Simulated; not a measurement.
# Tm2Cl4, PBE +U: a self-consistent calculation at fixed positions

Program: an electronic-structure code (development build), plane waves with its own PAW datasets. The cell is a known structure type with other elements put in, at an estimated volume. It was generated, and needn't be a real material.

## Input

Lengths are in Å, energies in eV and positions fractional. Keys for the starting density, mixing and convergence are left out.

```yaml
crystal:
  lattice:
    - [3.32621436, 3.32621436, 0.0]
    - [-3.32621436, 3.32621436, 0.0]
    - [0.0, 0.0, 6.65242872]
  atoms:
    - { symbol: Tm, position: [0.0, 0.0, 0.0], spin: 1.0 }
    - { symbol: Tm, position: [0.5, 0.5, 0.5], spin: 1.0 }
    - { symbol: Cl, position: [0.5, 0.0, 0.25] }
    - { symbol: Cl, position: [0.0, 0.5, 0.75] }
    - { symbol: Cl, position: [0.5, 0.0, 0.75] }
    - { symbol: Cl, position: [0.0, 0.5, 0.25] }
kpoints:
  mp_grid: { grid: [4, 4, 3], shift: [0.5, 0.5, 0.0] }
magnetization:
  spin_polarized: true
scf:
  occupations: { method: fermi_dirac, width: 0.0111 }
hamiltonian:
  pseudopotentials: { kind: paw }
  xc: pbe
  hubbard:
    projectors: all-electron-ortho-atomic
    sites: [{ species: Tm, l: f, u_eff: 6.52 }]
basis:
  ecutwfc: 420
```

## Result

- Free energy: -30154.0132 eV per cell, -5025.6689 eV per atom (its zero depends on the PAW datasets)
- Energy extrapolated to zero smearing: -30154.0132 eV per cell
- Valence electrons: 74
- k-points at the start of the run: 6
- Spin: collinear
- Total spin moment of the cell: about 2.0 μB

Electrons near each atom are the smooth valence density's integral over a sphere (radii in Å: Tm 1.40, Cl 1.28). The spheres may overlap, only waves up to 11 Å⁻¹ are summed, and the values aren't ionic charges. The spin moments are the program's own, from other spheres that don't overlap.

| Atom | Electrons | Spin moment, μB |
|---|---|---|
| Tm 1 | 20.87 | 1.00 |
| Tm 2 | 20.87 | 1.00 |
| Cl 3 | 6.29 | 0.00 |
| Cl 4 | 6.29 | 0.00 |
| Cl 5 | 6.29 | 0.00 |
| Cl 6 | 6.29 | 0.00 |

Long-wave Fourier components of the smooth valence density, as the integral over the cell of the density times exp(-iG·r), in electrons:

| h k l | d, Å | Re | Im |
|---|---|---|---|
| 0 1 1 | 3.841 | 35.8 | 0.00 |
| 0 1 -1 | 3.841 | 35.8 | 0.00 |
| 1 0 1 | 3.841 | 35.8 | 0.00 |
| 1 0 -1 | 3.841 | 35.8 | 0.00 |
| 0 0 2 | 3.326 | 17.3 | 0.00 |
| 1 1 0 | 3.326 | 17.3 | 0.00 |
| 1 -1 0 | 3.326 | 17.3 | 0.00 |
| 0 2 0 | 2.352 | 36.2 | 0.00 |
| 1 1 2 | 2.352 | 36.2 | 0.00 |
| 1 1 -2 | 2.352 | 36.2 | 0.00 |
| 1 -1 2 | 2.352 | 36.2 | 0.00 |
| 1 -1 -2 | 2.352 | 36.2 | 0.00 |
| 2 0 0 | 2.352 | 36.2 | 0.00 |
| 0 1 3 | 2.006 | 23.6 | 0.00 |

This state isn't known to be the ground state. An open f shell has many self-consistent states, and a run often ends in a higher one.
